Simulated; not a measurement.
# Zn4SbAsO10, r2SCAN: a self-consistent calculation at fixed positions

Program: an electronic-structure code (development build), plane waves with its own PAW datasets. The cell is a crystal's, with a point defect. It was generated, and needn't be a real material.

## Input

Lengths are in Å, energies in eV and positions fractional. Keys for the starting density, mixing and convergence are left out.

```yaml
crystal:
  lattice:
    - [5.918689, -0.14039, 0.073924]
    - [1.398437, 6.773281, -0.200675]
    - [-0.126679, -1.657558, 5.457901]
  atoms:
    - { symbol: Zn, position: [0.75547, 0.493413, 0.382511] }
    - { symbol: Zn, position: [0.25505, 0.500097, 0.609519] }
    - { symbol: Zn, position: [0.250479, 0.189978, 0.019522] }
    - { symbol: Zn, position: [0.72692, 0.807643, 0.981313] }
    - { symbol: Sb, position: [0.762384, 0.277289, 0.825] }
    - { symbol: As, position: [0.250018, 0.712723, 0.163096] }
    - { symbol: O, position: [0.038911, 0.134514, 0.750583] }
    - { symbol: O, position: [0.970714, 0.863964, 0.237051] }
    - { symbol: O, position: [0.609553, 0.129756, 0.946185] }
    - { symbol: O, position: [0.378523, 0.879006, 0.062322] }
    - { symbol: O, position: [0.613022, 0.335428, 0.587677] }
    - { symbol: O, position: [0.382709, 0.670764, 0.423448] }
    - { symbol: O, position: [0.251767, 0.498848, 0.960442] }
    - { symbol: O, position: [0.752012, 0.503521, 0.051028] }
    - { symbol: O, position: [0.112643, 0.295231, 0.349563] }
    - { symbol: O, position: [0.893524, 0.700694, 0.654864] }
kpoints:
  mp_grid: { grid: [3, 3, 4], shift: [0.0, 0.0, 0.0] }
magnetization:
  spin_polarized: false
scf:
  occupations: { method: tetrahedron }
  lower_state_search: "off"
hamiltonian:
  pseudopotentials: { kind: paw }
  xc: r2scan
basis:
  ecutwfc: 500
```

## Result

- Free energy: -30341.4471 eV per cell, -1896.3404 eV per atom (its zero depends on the PAW datasets)
- Valence electrons: 138
- k-points at the start of the run: 19
- Spin: not polarised

Electrons near each atom are the smooth valence density's integral over a sphere (radii in Å: Zn 1.40, Sb 1.40, As 1.40, O 0.95). The spheres may overlap, only waves up to 11 Å⁻¹ are summed, and the values aren't ionic charges.

| Atom | Electrons |
|---|---|
| Zn 1 | 11.42 |
| Zn 2 | 11.38 |
| Zn 3 | 11.48 |
| Zn 4 | 11.34 |
| Sb 5 | 15.72 |
| As 6 | 16.76 |
| O 7 | 5.83 |
| O 8 | 5.64 |
| O 9 | 5.83 |
| O 10 | 5.76 |
| O 11 | 5.89 |
| O 12 | 5.72 |
| O 13 | 5.98 |
| O 14 | 5.99 |
| O 15 | 5.51 |
| O 16 | 5.49 |

Long-wave Fourier components of the smooth valence density, as its integral over the cell times exp(-iG·r), in electrons:

| h k l | d, Å | Re | Im |
|---|---|---|---|
| 0 1 0 | 6.447 | -23.7 | -0.18 |
| 1 0 0 | 5.816 | 2.28 | -1.58 |
| 0 0 1 | 5.403 | 22.3 | -0.69 |
| 0 1 -1 | 5.008 | -1.36 | 0.53 |
| 1 1 0 | 4.787 | 9.99 | -1.69 |
| 1 0 1 | 4.076 | -20.7 | -0.61 |
| 1 1 -1 | 3.982 | 0.37 | -0.75 |
| 1 -1 0 | 3.966 | -4.82 | 1.47 |
| 1 0 -1 | 3.851 | 9.09 | -0.79 |
| 1 -1 1 | 3.633 | -8.61 | 1.88 |
| 0 1 1 | 3.610 | 43.2 | 2.18 |
| 1 1 1 | 3.284 | -22.8 | -0.99 |
| 0 2 -1 | 3.268 | -22.2 | -0.97 |
| 0 2 0 | 3.224 | -17.6 | -1.20 |

This state isn't known to be the ground state.
